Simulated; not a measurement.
# Fe2Br2, PBE: a self-consistent calculation at fixed positions

Program: an electronic-structure code (development build), plane waves with its own PAW datasets. The cell is a known structure type with other elements put in, then strained and with its atoms displaced. It was generated, and needn't be a real material.

## Input

Lengths are in Å, energies in eV and positions fractional. Keys for the starting density, mixing and convergence are left out.

```yaml
crystal:
  lattice:
    - [4.586304, 0.036851, -0.015548]
    - [0.036851, 4.555374, -0.033421]
    - [-0.014693, -0.031583, 4.448238]
  atoms:
    - { symbol: Fe, position: [0.983953, 0.492386, 0.519709] }
    - { symbol: Fe, position: [0.470334, 0.006115, 0.512135] }
    - { symbol: Br, position: [0.980521, 0.980204, 0.054982] }
    - { symbol: Br, position: [0.506279, 0.544916, 0.014492] }
kpoints:
  mp_grid: { grid: [4, 4, 4], shift: [0.0, 0.5, 0.0] }
magnetization:
  spin_polarized: false
scf:
  occupations: { method: fermi_dirac }
  lower_state_search: "off"
hamiltonian:
  pseudopotentials: { kind: paw }
  xc: pbe
basis:
  ecutwfc: 420
```

## Result

- Free energy: -14520.3015 eV per cell, -3630.0754 eV per atom (its zero depends on the PAW datasets)
- Energy extrapolated to zero smearing: -14519.9848 eV per cell
- Valence electrons: 46
- k-points at the start of the run: 32
- Spin: not polarised

Electrons near each atom are the smooth valence density's integral over a sphere (radii in Å: Fe 1.40, Br 1.40). The spheres may overlap, only waves up to 11 Å⁻¹ are summed, and the values aren't ionic charges.

| Atom | Electrons |
|---|---|
| Fe 1 | 14.82 |
| Fe 2 | 14.83 |
| Br 3 | 5.95 |
| Br 4 | 5.95 |

Long-wave Fourier components of the smooth valence density, as its integral over the cell times exp(-iG·r), in electrons:

| h k l | d, Å | Re | Im |
|---|---|---|---|
| 1 0 0 | 4.586 | 0.13 | -0.40 |
| 0 1 0 | 4.555 | 0.15 | 0.70 |
| 0 0 1 | 4.448 | -17.7 | 0.67 |
| 1 1 0 | 3.258 | -17.2 | -3.76 |
| 1 -1 0 | 3.206 | -17.0 | -2.49 |
| 0 1 -1 | 3.205 | -0.45 | 3.60 |
| 1 0 -1 | 3.203 | -0.45 | 1.71 |
| 1 0 1 | 3.182 | -0.12 | 1.27 |
| 0 1 1 | 3.160 | 0.17 | 0.87 |
| 1 1 -1 | 2.647 | 24.3 | 5.89 |
| 1 1 1 | 2.610 | 24.9 | 0.00 |
| 1 -1 1 | 2.608 | 24.7 | 0.43 |
| 1 -1 -1 | 2.594 | 24.0 | 6.26 |
| 2 0 0 | 2.293 | 20.9 | 5.61 |

This state isn't known to be the ground state.
